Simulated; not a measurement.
# Ir2As, r2SCAN: a self-consistent calculation at fixed positions

Program: an electronic-structure code (development build), plane waves with its own PAW datasets. The cell is a known structure type with other elements put in, then strained and with its atoms displaced. It was generated, and needn't be a real material.

## Input

Lengths are in Å, energies in eV and positions fractional. Keys for the starting density, mixing and convergence are left out.

```yaml
crystal:
  lattice:
    - [0.002178, 2.789686, 2.785344]
    - [2.776501, 0.005386, 2.782136]
    - [2.783038, 2.793014, -0.00115]
  atoms:
    - { symbol: Ir, position: [0.278486, 0.219567, 0.254109] }
    - { symbol: Ir, position: [0.830256, 0.674113, 0.704545] }
    - { symbol: As, position: [0.020732, 0.941585, 0.028498] }
kpoints:
  mp_grid: { grid: [6, 6, 6], shift: [0.0, 0.5, 0.0] }
magnetization:
  spin_polarized: false
scf:
  occupations: { method: fermi_dirac }
  lower_state_search: "off"
hamiltonian:
  pseudopotentials: { kind: paw }
  xc: r2scan
basis:
  ecutwfc: 500
```

## Result

- Free energy: -28760.9746 eV per cell, -9586.9915 eV per atom (its zero depends on the PAW datasets)
- Energy extrapolated to zero smearing: -28760.9593 eV per cell
- Valence electrons: 49
- k-points at the start of the run: 108
- Spin: not polarised

Electrons near each atom are the smooth valence density's integral over a sphere (radii in Å: Ir 1.40, As 1.40). The spheres may overlap, only waves up to 11 Å⁻¹ are summed, and the values aren't ionic charges.

| Atom | Electrons |
|---|---|
| Ir 1 | 16.52 |
| Ir 2 | 16.59 |
| As 3 | 15.51 |

Long-wave Fourier components of the smooth valence density, as its integral over the cell times exp(-iG·r), in electrons:

| h k l | d, Å | Re | Im |
|---|---|---|---|
| 0 0 1 | 3.219 | 6.96 | -2.29 |
| 1 1 1 | 3.217 | 13.3 | 0.96 |
| 1 0 0 | 3.214 | 13.6 | -2.52 |
| 0 1 0 | 3.209 | 6.85 | 2.75 |
| 1 0 1 | 2.789 | -9.03 | 0.96 |
| 1 1 0 | 2.784 | -9.22 | 2.43 |
| 0 1 1 | 2.779 | -6.38 | -6.15 |
| 1 1 2 | 1.971 | 17.3 | 1.81 |
| 2 1 1 | 1.971 | 17.9 | -2.93 |
| 0 1 -1 | 1.970 | 16.8 | 5.89 |
| 1 0 -1 | 1.968 | 16.4 | -4.43 |
| 1 2 1 | 1.965 | 15.9 | 7.57 |
| 1 -1 0 | 1.965 | 14.4 | -9.93 |
| 2 1 2 | 1.682 | 4.60 | -1.38 |

This state isn't known to be the ground state.
